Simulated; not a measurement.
# Li2Sn2S6, r2SCAN: a self-consistent calculation at fixed positions

Program: an electronic-structure code (development build), plane waves with its own PAW datasets. The cell is a known structure type with other elements put in, at an estimated volume. It was generated, and needn't be a real material.

## Input

Lengths are in Å, energies in eV and positions fractional. Keys for the starting density, mixing and convergence are left out.

```yaml
crystal:
  lattice:
    - [2.772677, -1.983576, -5.01466]
    - [0.0, 3.40914, -5.01466]
    - [3.857957, 1.983576, 5.01466]
  atoms:
    - { symbol: Li, position: [0.367, 0.367, 0.101] }
    - { symbol: Li, position: [0.633, 0.633, 0.899] }
    - { symbol: Sn, position: [0.1553, 0.1553, 0.4659] }
    - { symbol: Sn, position: [0.8447, 0.8447, 0.5341] }
    - { symbol: S, position: [0.553, 0.96, 0.713] }
    - { symbol: S, position: [0.2, 0.553, 0.713] }
    - { symbol: S, position: [0.96, 0.2, 0.713] }
    - { symbol: S, position: [0.447, 0.04, 0.287] }
    - { symbol: S, position: [0.8, 0.447, 0.287] }
    - { symbol: S, position: [0.04, 0.8, 0.287] }
kpoints:
  mp_grid: { grid: [4, 4, 3], shift: [0.5, 0.5, 0.5] }
magnetization:
  spin_polarized: false
scf:
  occupations: { method: fermi_dirac }
  lower_state_search: "off"
hamiltonian:
  pseudopotentials: { kind: paw }
  xc: r2scan
basis:
  ecutwfc: 500
```

## Result

- Free energy: -17920.3880 eV per cell, -1792.0388 eV per atom (its zero depends on the PAW datasets)
- Energy extrapolated to zero smearing: -17920.2226 eV per cell
- Valence electrons: 70
- k-points at the start of the run: 24
- Spin: not polarised

Electrons near each atom are the smooth valence density's integral over a sphere (radii in Å: Li 1.40, Sn 1.40, S 1.32). The spheres may overlap, only waves up to 11 Å⁻¹ are summed, and the values aren't ionic charges.

| Atom | Electrons |
|---|---|
| Li 1 | 2.62 |
| Li 2 | 2.62 |
| Sn 3 | 13.30 |
| Sn 4 | 13.30 |
| S 5 | 5.67 |
| S 6 | 5.67 |
| S 7 | 5.67 |
| S 8 | 5.67 |
| S 9 | 5.67 |
| S 10 | 5.67 |

Long-wave Fourier components of the smooth valence density, as its integral over the cell times exp(-iG·r), in electrons:

| h k l | d, Å | Re | Im |
|---|---|---|---|
| 0 0 1 | 5.631 | -25.3 | 0.00 |
| 1 0 0 | 5.015 | 12.2 | 0.00 |
| 1 1 -1 | 5.015 | 12.2 | 0.00 |
| 0 1 0 | 5.015 | 12.2 | 0.00 |
| 0 1 -1 | 4.460 | -11.9 | 0.00 |
| 1 1 0 | 4.460 | -11.9 | 0.00 |
| 1 0 -1 | 4.460 | -11.9 | 0.00 |
| 1 0 1 | 3.291 | -14.6 | 0.00 |
| 1 1 -2 | 3.291 | -14.6 | 0.00 |
| 0 1 1 | 3.291 | -14.6 | 0.00 |
| 1 2 -1 | 3.032 | 12.5 | 0.00 |
| 1 -1 0 | 3.032 | 12.5 | 0.00 |
| 2 1 -1 | 3.032 | 12.5 | 0.00 |
| 0 1 -2 | 2.841 | 3.77 | 0.00 |

This state isn't known to be the ground state.
